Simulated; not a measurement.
# Br2Ni2W2, PBE0: a self-consistent calculation at fixed positions

Program: an electronic-structure code (development build), plane waves with its own PAW datasets. The cell is a known structure type with other elements put in, at an estimated volume. It was generated, and needn't be a real material.

## Input

Lengths are in Å, energies in eV and positions fractional. Keys for the starting density, mixing and convergence are left out.

```yaml
crystal:
  lattice:
    - [4.188403, 0.0, 0.0]
    - [0.0, 4.188403, 0.0]
    - [0.0, 0.0, 6.829722]
  atoms:
    - { symbol: Br, position: [0.25, 0.25, 0.6556], spin: 0.0 }
    - { symbol: Br, position: [0.75, 0.75, 0.3444], spin: 0.0 }
    - { symbol: Ni, position: [0.25, 0.25, 0.196], spin: 2.0 }
    - { symbol: Ni, position: [0.75, 0.75, 0.804], spin: -2.0 }
    - { symbol: W, position: [0.75, 0.25, 0.0], spin: 1.0 }
    - { symbol: W, position: [0.25, 0.75, 0.0], spin: -1.0 }
kpoints:
  mp_grid: { grid: [4, 4, 3], shift: [0, 0, 0] }
magnetization:
  spin_polarized: true
scf:
  occupations: { method: fermi_dirac }
hamiltonian:
  pseudopotentials: { kind: paw }
  xc: pbe0
basis:
  ecutwfc: 420
```

## Result

- Free energy: -38006.8458 eV per cell, -6334.4743 eV per atom (its zero depends on the PAW datasets)
- Energy extrapolated to zero smearing: -38006.8451 eV per cell
- Valence electrons: 78
- k-points at the start of the run: 18
- Spin: collinear
- Total spin moment of the cell: about 0.0 μB

Electrons near each atom are the smooth valence density's integral over a sphere (radii in Å: Br 1.40, Ni 1.38, W 1.40). The spheres may overlap, only waves up to 11 Å⁻¹ are summed, and the values aren't ionic charges. The spin moments are the program's own, from other spheres that don't overlap.

| Atom | Electrons | Spin moment, μB |
|---|---|---|
| Br 1 | 6.04 | 0.02 |
| Br 2 | 6.04 | -0.02 |
| Ni 3 | 17.79 | 0.75 |
| Ni 4 | 17.79 | -0.75 |
| W 5 | 12.40 | 1.48 |
| W 6 | 12.40 | -1.48 |

Long-wave Fourier components of the smooth valence density, as its integral over the cell times exp(-iG·r), in electrons:

| h k l | d, Å | Re | Im |
|---|---|---|---|
| 0 0 1 | 6.830 | 29.0 | 0.00 |
| 0 1 1 | 3.571 | -21.5 | 0.00 |
| 0 1 -1 | 3.571 | 21.5 | 0.00 |
| 1 0 1 | 3.571 | -21.4 | 0.00 |
| 1 0 -1 | 3.571 | 21.4 | 0.00 |
| 0 0 2 | 3.415 | -8.09 | 0.00 |
| 1 1 0 | 2.962 | -18.2 | 0.00 |
| 1 -1 0 | 2.962 | 18.2 | 0.00 |
| 1 1 1 | 2.717 | 6.60 | 0.00 |
| 1 1 -1 | 2.717 | 6.60 | 0.00 |
| 1 -1 1 | 2.717 | -6.60 | 0.00 |
| 1 -1 -1 | 2.717 | -6.60 | 0.00 |
| 0 1 2 | 2.647 | -20.5 | 0.00 |
| 0 1 -2 | 2.647 | 20.5 | 0.00 |

This state isn't known to be the ground state.
